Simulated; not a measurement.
# Br2OBa4, a composed functional: a self-consistent calculation at fixed positions

Program: an electronic-structure code (development build), plane waves with its own PAW datasets. The cell is a known structure type with other elements put in, then strained and with its atoms displaced. It was generated, and needn't be a real material.

## Input

Lengths are in Å, energies in eV and positions fractional. Keys for the starting density, mixing and convergence are left out.

```yaml
crystal:
  lattice:
    - [0.16965, 5.243011, -0.03446]
    - [5.092077, 0.16965, -0.079075]
    - [2.756142, 2.760926, -8.563266]
  atoms:
    - { symbol: Br, position: [0.321407, 0.366077, 0.303349] }
    - { symbol: Br, position: [0.66047, 0.652236, 0.699024] }
    - { symbol: O, position: [0.95719, 0.011065, 0.016902] }
    - { symbol: Ba, position: [0.165338, 0.183295, 0.716848] }
    - { symbol: Ba, position: [0.887207, 0.802595, 0.328276] }
    - { symbol: Ba, position: [0.492704, 0.978614, 0.987672] }
    - { symbol: Ba, position: [0.012742, 0.444781, 0.033611] }
kpoints:
  mp_grid: { grid: [4, 4, 2], shift: [0.0, 0.5, 0.5] }
magnetization:
  spin_polarized: false
scf:
  occupations: { method: gaussian, width: 0.1687 }
  lower_state_search: "off"
hamiltonian:
  pseudopotentials: { kind: paw }
  xc:
    exchange: { pbe: { weight: 1.0, kappa: 1.199, mu: 0.1808 } }
    correlation: { pbe: { weight: 1.0, beta: 0.0553 } }
basis:
  ecutwfc: 420
```

## Result

- Free energy: -29792.6920 eV per cell, -4256.0989 eV per atom (its zero depends on the PAW datasets)
- Energy extrapolated to zero smearing: -29792.6251 eV per cell
- Valence electrons: 60
- k-points at the start of the run: 16
- Spin: not polarised

Electrons near each atom are the smooth valence density's integral over a sphere (radii in Å: Br 1.40, O 0.95, Ba 1.40). The spheres may overlap, only waves up to 11 Å⁻¹ are summed, and the values aren't ionic charges.

| Atom | Electrons |
|---|---|
| Br 1 | 6.08 |
| Br 2 | 6.07 |
| O 3 | 5.67 |
| Ba 4 | 7.45 |
| Ba 5 | 7.44 |
| Ba 6 | 7.52 |
| Ba 7 | 7.58 |

Long-wave Fourier components of the smooth valence density, as its integral over the cell times exp(-iG·r), in electrons:

| h k l | d, Å | Re | Im |
|---|---|---|---|
| 0 0 1 | 8.503 | 12.9 | -0.89 |
| 1 0 1 | 5.019 | 4.54 | -4.14 |
| 1 0 0 | 4.987 | 8.60 | -1.03 |
| 0 1 1 | 4.910 | 9.38 | -1.08 |
| 0 1 0 | 4.830 | 4.15 | -1.14 |
| 0 0 2 | 4.252 | 0.60 | -0.10 |
| 1 0 2 | 3.868 | 3.37 | 1.45 |
| 0 1 2 | 3.841 | 4.30 | 1.85 |
| 1 0 -1 | 3.824 | 3.59 | 3.45 |
| 1 1 1 | 3.771 | 12.7 | -3.60 |
| 0 1 -1 | 3.730 | 3.91 | -4.30 |
| 1 -1 0 | 3.533 | 11.8 | 2.98 |
| 1 1 2 | 3.487 | -7.00 | -0.16 |
| 1 1 0 | 3.409 | -10.1 | -0.42 |

This state isn't known to be the ground state.
